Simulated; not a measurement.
# DyO6MoBa2, PBE: a self-consistent calculation at fixed positions

Program: an electronic-structure code (development build), plane waves with its own PAW datasets. The cell is a crystal's, with a point defect. It was generated, and needn't be a real material.

## Input

Lengths are in Å, energies in eV and positions fractional. Keys for the starting density, mixing and convergence are left out.

```yaml
crystal:
  lattice:
    - [5.0e-06, 4.091248, 4.084598]
    - [4.089857, -0.001019, 4.085622]
    - [4.087963, 4.090379, 0.000874]
  atoms:
    - { symbol: Dy, position: [0.509133, 0.507579, 0.508608] }
    - { symbol: O, position: [0.763386, 0.26337, 0.257027] }
    - { symbol: O, position: [0.276786, 0.749731, 0.250923] }
    - { symbol: O, position: [0.257422, 0.753543, 0.741945] }
    - { symbol: O, position: [0.737375, 0.254234, 0.771979] }
    - { symbol: O, position: [0.244416, 0.26027, 0.740439] }
    - { symbol: O, position: [0.759408, 0.745587, 0.228759] }
    - { symbol: Mo, position: [0.982226, 0.001328, 0.003053] }
    - { symbol: Ba, position: [0.239193, 0.261963, 0.251703] }
    - { symbol: Ba, position: [0.752389, 0.75906, 0.742068] }
kpoints:
  mp_grid: { grid: [4, 4, 4], shift: [0.5, 0.5, 0.0] }
magnetization:
  spin_polarized: false
scf:
  occupations: { method: fermi_dirac }
  lower_state_search: "off"
hamiltonian:
  pseudopotentials: { kind: paw }
  xc: pbe
basis:
  ecutwfc: 420
```

## Result

- Free energy: -30870.7161 eV per cell, -3087.0716 eV per atom (its zero depends on the PAW datasets)
- Energy extrapolated to zero smearing: -30870.3724 eV per cell
- Valence electrons: 90
- k-points at the start of the run: 32
- Spin: not polarised

Electrons near each atom are the smooth valence density's integral over a sphere (radii in Å: Dy 1.40, O 0.95, Mo 1.40, Ba 1.40). The spheres may overlap, only waves up to 11 Å⁻¹ are summed, and the values aren't ionic charges.

| Atom | Electrons |
|---|---|
| Dy 1 | 19.15 |
| O 2 | 5.70 |
| O 3 | 5.69 |
| O 4 | 5.74 |
| O 5 | 5.77 |
| O 6 | 5.68 |
| O 7 | 5.77 |
| Mo 8 | 12.93 |
| Ba 9 | 7.42 |
| Ba 10 | 7.42 |

Long-wave Fourier components of the smooth valence density, as its integral over the cell times exp(-iG·r), in electrons:

| h k l | d, Å | Re | Im |
|---|---|---|---|
| 0 1 0 | 4.722 | -6.69 | 0.69 |
| 1 1 1 | 4.721 | -7.38 | 3.47 |
| 1 0 0 | 4.721 | -5.76 | 2.05 |
| 0 0 1 | 4.719 | -5.36 | 0.63 |
| 1 0 1 | 4.091 | 24.5 | 0.16 |
| 0 1 1 | 4.089 | 24.4 | -0.84 |
| 1 1 0 | 4.085 | 24.3 | -1.68 |
| 1 -1 0 | 2.893 | 17.2 | 1.79 |
| 1 1 2 | 2.892 | 17.1 | 2.04 |
| 0 1 -1 | 2.891 | 17.2 | -0.38 |
| 2 1 1 | 2.891 | 16.8 | -1.75 |
| 1 2 1 | 2.890 | 17.0 | -2.73 |
| 1 0 -1 | 2.889 | 17.0 | 2.76 |
| 1 -1 1 | 2.467 | -4.27 | 1.22 |

This state isn't known to be the ground state.
